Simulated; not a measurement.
# Mo16, PBEsol: a self-consistent calculation at fixed positions

Program: an electronic-structure code (development build), plane waves with its own PAW datasets. The cell is a known structure type with other elements put in, then strained and with its atoms displaced. It was generated, and needn't be a real material.

## Input

Lengths are in Å, energies in eV and positions fractional. Keys for the starting density, mixing and convergence are left out.

```yaml
crystal:
  lattice:
    - [-0.051462, 3.794477, -0.052663]
    - [8.78561, -2.014625, -0.082867]
    - [1.953992, 0.09553, -8.460755]
  atoms:
    - { symbol: Mo, position: [0.981869, 0.985751, 0.865079] }
    - { symbol: Mo, position: [0.873085, 0.73643, 0.657096] }
    - { symbol: Mo, position: [0.517593, 0.996868, 0.105444] }
    - { symbol: Mo, position: [0.776543, 0.511446, 0.942507] }
    - { symbol: Mo, position: [0.001064, 0.007906, 0.347834] }
    - { symbol: Mo, position: [0.267384, 0.510724, 0.701224] }
    - { symbol: Mo, position: [0.145969, 0.237386, 0.495123] }
    - { symbol: Mo, position: [0.381598, 0.755593, 0.882217] }
    - { symbol: Mo, position: [0.250148, 0.503467, 0.201601] }
    - { symbol: Mo, position: [0.61623, 0.257765, 0.723298] }
    - { symbol: Mo, position: [0.473958, 0.012861, 0.608924] }
    - { symbol: Mo, position: [0.733548, 0.515614, 0.455738] }
    - { symbol: Mo, position: [0.651789, 0.257966, 0.273034] }
    - { symbol: Mo, position: [0.422844, 0.755192, 0.393081] }
    - { symbol: Mo, position: [0.12428, 0.253391, 0.985329] }
    - { symbol: Mo, position: [0.848506, 0.750797, 0.144953] }
kpoints:
  mp_grid: { grid: [5, 2, 2], shift: [0.5, 0.0, 0.0] }
magnetization:
  spin_polarized: false
scf:
  occupations: { method: methfessel_paxton, width: 0.0104 }
  lower_state_search: "off"
hamiltonian:
  pseudopotentials: { kind: paw }
  xc: pbesol
basis:
  ecutwfc: 420
```

## Result

- Free energy: -78349.7121 eV per cell, -4896.8570 eV per atom (its zero depends on the PAW datasets)
- Energy extrapolated to zero smearing: -78349.7121 eV per cell
- Valence electrons: 224
- k-points at the start of the run: 12
- Spin: not polarised

Electrons near each atom are the smooth valence density's integral over a sphere (radii in Å: Mo 1.40). The spheres may overlap, only waves up to 11 Å⁻¹ are summed, and the values aren't ionic charges.

| Atom | Electrons |
|---|---|
| Mo 1 | 12.67 |
| Mo 2 | 12.72 |
| Mo 3 | 12.60 |
| Mo 4 | 12.61 |
| Mo 5 | 12.63 |
| Mo 6 | 12.73 |
| Mo 7 | 12.84 |
| Mo 8 | 12.73 |
| Mo 9 | 12.56 |
| Mo 10 | 12.66 |
| Mo 11 | 12.71 |
| Mo 12 | 12.65 |
| Mo 13 | 12.62 |
| Mo 14 | 12.66 |
| Mo 15 | 12.47 |
| Mo 16 | 12.65 |

Long-wave Fourier components of the smooth valence density, as its integral over the cell times exp(-iG·r), in electrons:

| h k l | d, Å | Re | Im |
|---|---|---|---|
| 0 1 0 | 8.507 | -0.68 | 3.09 |
| 0 0 1 | 8.433 | -2.94 | 2.36 |
| 0 1 1 | 6.860 | -0.38 | 3.11 |
| 0 1 -1 | 5.383 | 2.44 | 7.60 |
| 0 2 0 | 4.254 | -0.35 | -5.17 |
| 0 2 1 | 4.223 | 5.03 | 5.62 |
| 0 0 2 | 4.217 | -3.07 | 3.17 |
| 0 1 2 | 4.196 | 1.92 | -2.61 |
| 1 -1 0 | 3.728 | 5.21 | 0.96 |
| 1 0 0 | 3.676 | -3.60 | 3.86 |
| 0 2 -1 | 3.480 | 2.00 | 7.29 |
| 1 0 1 | 3.472 | 10.5 | 0.51 |
| 0 1 -2 | 3.465 | 2.29 | -3.84 |
| 1 -1 -1 | 3.440 | -7.56 | 6.82 |

This state isn't known to be the ground state.
